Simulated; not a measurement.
# SbIBi, r2SCAN with spin-orbit coupling: a self-consistent calculation at fixed positions

Program: an electronic-structure code (development build), plane waves with its own PAW datasets. The cell is a known structure type with other elements put in, then strained and with its atoms displaced. It was generated, and needn't be a real material.

## Input

Lengths are in Å, energies in eV and positions fractional. Keys for the starting density, mixing and convergence are left out.

```yaml
crystal:
  lattice:
    - [4.32879, -0.00411, 0.072157]
    - [-2.167955, 3.867821, -0.120074]
    - [0.113483, -0.152536, 6.756766]
  atoms:
    - { symbol: Sb, position: [0.654057, 0.355219, 0.450358] }
    - { symbol: I, position: [0.342843, 0.694875, 0.731409] }
    - { symbol: Bi, position: [0.981617, 0.019112, 0.996039] }
kpoints:
  mp_grid: { grid: [5, 5, 3], shift: [0.5, 0.0, 0.5] }
magnetization:
  noncollinear: true
  spin_orbit: true
scf:
  occupations: { method: fermi_dirac }
hamiltonian:
  pseudopotentials: { kind: paw_fr }
  xc: r2scan
basis:
  ecutwfc: 500
```

## Result

- Free energy: -26379.5879 eV per cell, -8793.1960 eV per atom (its zero depends on the PAW datasets)
- Energy extrapolated to zero smearing: -26379.5404 eV per cell
- Valence electrons: 47
- k-points at the start of the run: 38
- Spin: spinor wavefunctions, with every site's spin moment under 0.01 μB

Electrons near each atom are the smooth valence density's integral over a sphere (radii in Å: Sb 1.40, I 1.40, Bi 1.40). The spheres may overlap, only waves up to 11 Å⁻¹ are summed, and the values aren't ionic charges.

| Atom | Electrons |
|---|---|
| Sb 1 | 12.88 |
| I 2 | 15.04 |
| Bi 3 | 12.79 |

Long-wave Fourier components of the smooth valence density, as its integral over the cell times exp(-iG·r), in electrons:

| h k l | d, Å | Re | Im |
|---|---|---|---|
| 0 0 1 | 6.749 | -1.42 | 11.1 |
| 0 1 0 | 3.863 | -0.75 | 1.83 |
| 1 -1 0 | 3.776 | -0.82 | 1.88 |
| 1 0 0 | 3.774 | -2.77 | -0.25 |
| 0 1 -1 | 3.418 | 27.7 | 6.73 |
| 0 0 2 | 3.374 | 5.94 | 3.55 |
| 1 -1 1 | 3.369 | 0.48 | 4.35 |
| 1 0 1 | 3.305 | 25.8 | -9.47 |
| 0 1 1 | 3.290 | 2.16 | 3.25 |
| 1 0 -1 | 3.284 | 3.05 | -1.31 |
| 1 -1 -1 | 3.227 | 23.0 | 14.8 |
| 0 1 -2 | 2.599 | 0.15 | -12.1 |
| 1 -1 2 | 2.582 | 15.4 | -11.0 |
| 1 0 2 | 2.525 | 2.26 | 11.7 |

This state isn't known to be the ground state.
